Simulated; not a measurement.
# Ta2W2N4, PBE with spin-orbit coupling: a self-consistent calculation at fixed positions

Program: an electronic-structure code (development build), plane waves with its own PAW datasets. The cell is a known structure type with other elements put in, then strained and with its atoms displaced. It was generated, and needn't be a real material.

## Input

Lengths are in Å, energies in eV and positions fractional. Keys for the starting density, mixing and convergence are left out.

```yaml
crystal:
  lattice:
    - [2.947879, -0.021924, 0.01461]
    - [-1.492921, 2.526146, -0.02729]
    - [0.052955, -0.083642, 10.554415]
  atoms:
    - { symbol: Ta, position: [0.033708, 0.04817, 0.004403] }
    - { symbol: Ta, position: [0.001391, 0.020998, 0.489025] }
    - { symbol: W, position: [0.371824, 0.701523, 0.771245] }
    - { symbol: W, position: [0.718047, 0.326514, 0.260553] }
    - { symbol: "N", position: [0.351704, 0.672879, 0.130532] }
    - { symbol: "N", position: [0.68558, 0.344263, 0.630252] }
    - { symbol: "N", position: [0.350838, 0.669303, 0.372679] }
    - { symbol: "N", position: [0.745542, 0.401636, 0.890928] }
kpoints:
  mp_grid: { grid: [7, 7, 2], shift: [0.5, 0.5, 0.5] }
magnetization:
  noncollinear: true
  spin_orbit: true
scf:
  occupations: { method: methfessel_paxton, width: 0.0196 }
hamiltonian:
  pseudopotentials: { kind: paw_fr }
  xc: pbe
basis:
  ecutwfc: 420
```

## Result

- Free energy: -42264.9662 eV per cell, -5283.1208 eV per atom (its zero depends on the PAW datasets)
- Energy extrapolated to zero smearing: -42264.9662 eV per cell
- Valence electrons: 74
- k-points at the start of the run: 49
- Spin: spinor wavefunctions, with every site's spin moment under 0.01 μB

Electrons near each atom are the smooth valence density's integral over a sphere (radii in Å: Ta 1.40, W 1.40, N 1.02). The spheres may overlap, only waves up to 11 Å⁻¹ are summed, and the values aren't ionic charges.

| Atom | Electrons |
|---|---|
| Ta 1 | 12.22 |
| Ta 2 | 11.98 |
| W 3 | 12.92 |
| W 4 | 13.23 |
| N 5 | 5.22 |
| N 6 | 5.01 |
| N 7 | 5.42 |
| N 8 | 5.38 |

Long-wave Fourier components of the smooth valence density, as its integral over the cell times exp(-iG·r), in electrons:

| h k l | d, Å | Re | Im |
|---|---|---|---|
| 0 0 1 | 10.553 | 1.26 | -1.67 |
| 0 0 2 | 5.277 | -1.31 | 5.15 |
| 0 0 3 | 3.518 | -0.50 | -0.94 |
| 0 0 4 | 2.638 | 10.8 | -2.14 |
| 1 -1 0 | 2.560 | -2.52 | 3.07 |
| 1 0 0 | 2.527 | 0.65 | 1.27 |
| 0 1 0 | 2.515 | -0.90 | -0.88 |
| 1 -1 1 | 2.497 | -1.72 | 1.39 |
| 1 -1 -1 | 2.478 | 1.30 | -0.34 |
| 1 0 1 | 2.458 | 2.75 | -3.15 |
| 1 0 -1 | 2.457 | -2.37 | 0.15 |
| 0 1 -1 | 2.455 | 3.19 | 0.73 |
| 0 1 1 | 2.438 | -4.84 | 0.34 |
| 1 -1 2 | 2.318 | 14.4 | -1.43 |

This state isn't known to be the ground state.
